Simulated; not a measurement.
# Mo4Fe8, r2SCAN: a self-consistent calculation at fixed positions

Program: an electronic-structure code (development build), plane waves with its own PAW datasets. The cell is a slab in vacuum. It was generated, and needn't be a real material.

## Input

Lengths are in Å, energies in eV and positions fractional. Keys for the starting density, mixing and convergence are left out.

```yaml
crystal:
  lattice:
    - [4.761802, 0.0, 0.0]
    - [-2.448449, -4.155824, 0.0]
    - [0.0, 0.0, 22.445222]
  atoms:
    - { symbol: Mo, position: [0.646246, 0.324522, 0.024366] }
    - { symbol: Mo, position: [0.247038, 0.657501, 0.197245] }
    - { symbol: Mo, position: [0.598743, 0.288869, 0.149472] }
    - { symbol: Mo, position: [0.304391, 0.633693, 0.316095] }
    - { symbol: Fe, position: [0.062833, 0.022607, 0.346498] }
    - { symbol: Fe, position: [0.932056, 0.95124, 0.16215] }
    - { symbol: Fe, position: [0.359349, 0.210517, 0.257938] }
    - { symbol: Fe, position: [0.127848, 0.816858, 0.073374] }
    - { symbol: Fe, position: [0.814551, 0.639355, 0.253085] }
    - { symbol: Fe, position: [0.615494, 0.807651, 0.070199] }
    - { symbol: Fe, position: [0.757673, 0.128161, 0.244993] }
    - { symbol: Fe, position: [0.112135, 0.310445, 0.081042] }
kpoints:
  mp_grid: { grid: [5, 4, 1], shift: [0.5, 0.5, 0.0] }
magnetization:
  spin_polarized: false
scf:
  occupations: { method: gaussian, width: 0.0912 }
  lower_state_search: "off"
hamiltonian:
  pseudopotentials: { kind: paw }
  xc: r2scan
basis:
  ecutwfc: 500
```

## Result

- Free energy: -55740.5833 eV per cell, -4645.0486 eV per atom (its zero depends on the PAW datasets)
- Energy extrapolated to zero smearing: -55740.5338 eV per cell
- Valence electrons: 184
- k-points at the start of the run: 10
- Spin: not polarised

Electrons near each atom are the smooth valence density's integral over a sphere (radii in Å: Mo 1.40, Fe 1.40). The spheres may overlap, only waves up to 11 Å⁻¹ are summed, and the values aren't ionic charges.

| Atom | Electrons |
|---|---|
| Mo 1 | 12.49 |
| Mo 2 | 12.69 |
| Mo 3 | 12.59 |
| Mo 4 | 12.44 |
| Fe 5 | 15.38 |
| Fe 6 | 16.11 |
| Fe 7 | 16.41 |
| Fe 8 | 16.01 |
| Fe 9 | 16.38 |
| Fe 10 | 15.98 |
| Fe 11 | 16.31 |
| Fe 12 | 16.02 |

Long-wave Fourier components of the smooth valence density, as its integral over the cell times exp(-iG·r), in electrons:

| h k l | d, Å | Re | Im |
|---|---|---|---|
| 0 0 1 | 22.445 | 61.9 | -135 |
| 0 0 2 | 11.223 | -42.4 | -51.0 |
| 0 0 3 | 7.482 | 9.15 | -3.23 |
| 0 0 4 | 5.611 | 12.1 | -41.4 |
| 0 0 5 | 4.489 | -19.0 | -33.8 |
| 1 -1 0 | 4.161 | 13.4 | -6.04 |
| 0 1 0 | 4.156 | 15.8 | -0.69 |
| 1 0 0 | 4.103 | 13.8 | 0.57 |
| 1 -1 1 | 4.091 | -8.96 | -13.3 |
| 1 -1 -1 | 4.091 | -0.62 | 11.3 |
| 0 1 1 | 4.086 | -0.84 | -13.4 |
| 0 1 -1 | 4.086 | -0.27 | 13.5 |
| 1 0 1 | 4.036 | -2.28 | -2.20 |
| 1 0 -1 | 4.036 | -0.32 | 21.9 |

This state isn't known to be the ground state.
